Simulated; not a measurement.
# Ag3SI, PBE: a self-consistent calculation at fixed positions

Program: an electronic-structure code (development build), plane waves with its own PAW datasets. The cell is strained, with displaced atoms. It was generated, and needn't be a real material.

## Input

Lengths are in Å, energies in eV and positions fractional. Keys for the starting density, mixing and convergence are left out.

```yaml
crystal:
  lattice:
    - [4.905355, 0.020077, -0.003326]
    - [0.020077, 4.762706, -0.072038]
    - [-0.003326, -0.072038, 4.952139]
  atoms:
    - { symbol: Ag, position: [0.511534, 0.497088, 0.991214] }
    - { symbol: Ag, position: [0.98808, 0.549671, 0.534375] }
    - { symbol: Ag, position: [0.507393, 0.989891, 0.475309] }
    - { symbol: S, position: [0.481682, 0.462947, 0.487267] }
    - { symbol: I, position: [0.034453, 0.011643, 0.985772] }
kpoints:
  mp_grid: { grid: [4, 4, 4], shift: [0.0, 0.5, 0.5] }
magnetization:
  spin_polarized: false
scf:
  occupations: { method: gaussian, width: 0.0746 }
  lower_state_search: "off"
hamiltonian:
  pseudopotentials: { kind: paw }
  xc: pbe
basis:
  ecutwfc: 420
```

## Result

- Free energy: -31186.6577 eV per cell, -6237.3315 eV per atom (its zero depends on the PAW datasets)
- Energy extrapolated to zero smearing: -31186.6577 eV per cell
- Valence electrons: 80
- k-points at the start of the run: 32
- Spin: not polarised

Electrons near each atom are the smooth valence density's integral over a sphere (radii in Å: Ag 1.40, S 1.32, I 1.40). The spheres may overlap, only waves up to 11 Å⁻¹ are summed, and the values aren't ionic charges.

| Atom | Electrons |
|---|---|
| Ag 1 | 17.97 |
| Ag 2 | 17.98 |
| Ag 3 | 18.10 |
| S 4 | 5.61 |
| I 5 | 15.06 |

Long-wave Fourier components of the smooth valence density, as its integral over the cell times exp(-iG·r), in electrons:

| h k l | d, Å | Re | Im |
|---|---|---|---|
| 0 0 1 | 4.950 | -6.26 | 2.73 |
| 1 0 0 | 4.905 | -7.02 | -0.34 |
| 0 1 0 | 4.761 | -5.86 | 3.60 |
| 1 0 -1 | 3.486 | 0.60 | -8.31 |
| 0 1 -1 | 3.484 | 0.56 | -0.88 |
| 1 0 1 | 3.482 | 0.62 | 2.89 |
| 1 1 0 | 3.431 | 0.39 | 0.16 |
| 1 -1 0 | 3.402 | 1.53 | -6.89 |
| 0 1 1 | 3.382 | -1.05 | -9.69 |
| 1 1 -1 | 2.849 | 42.9 | -7.47 |
| 1 -1 1 | 2.831 | 43.3 | 1.76 |
| 1 1 1 | 2.791 | 41.7 | -6.03 |
| 1 -1 -1 | 2.778 | 40.1 | 0.18 |
| 0 0 2 | 2.475 | 40.6 | 1.72 |

This state isn't known to be the ground state.
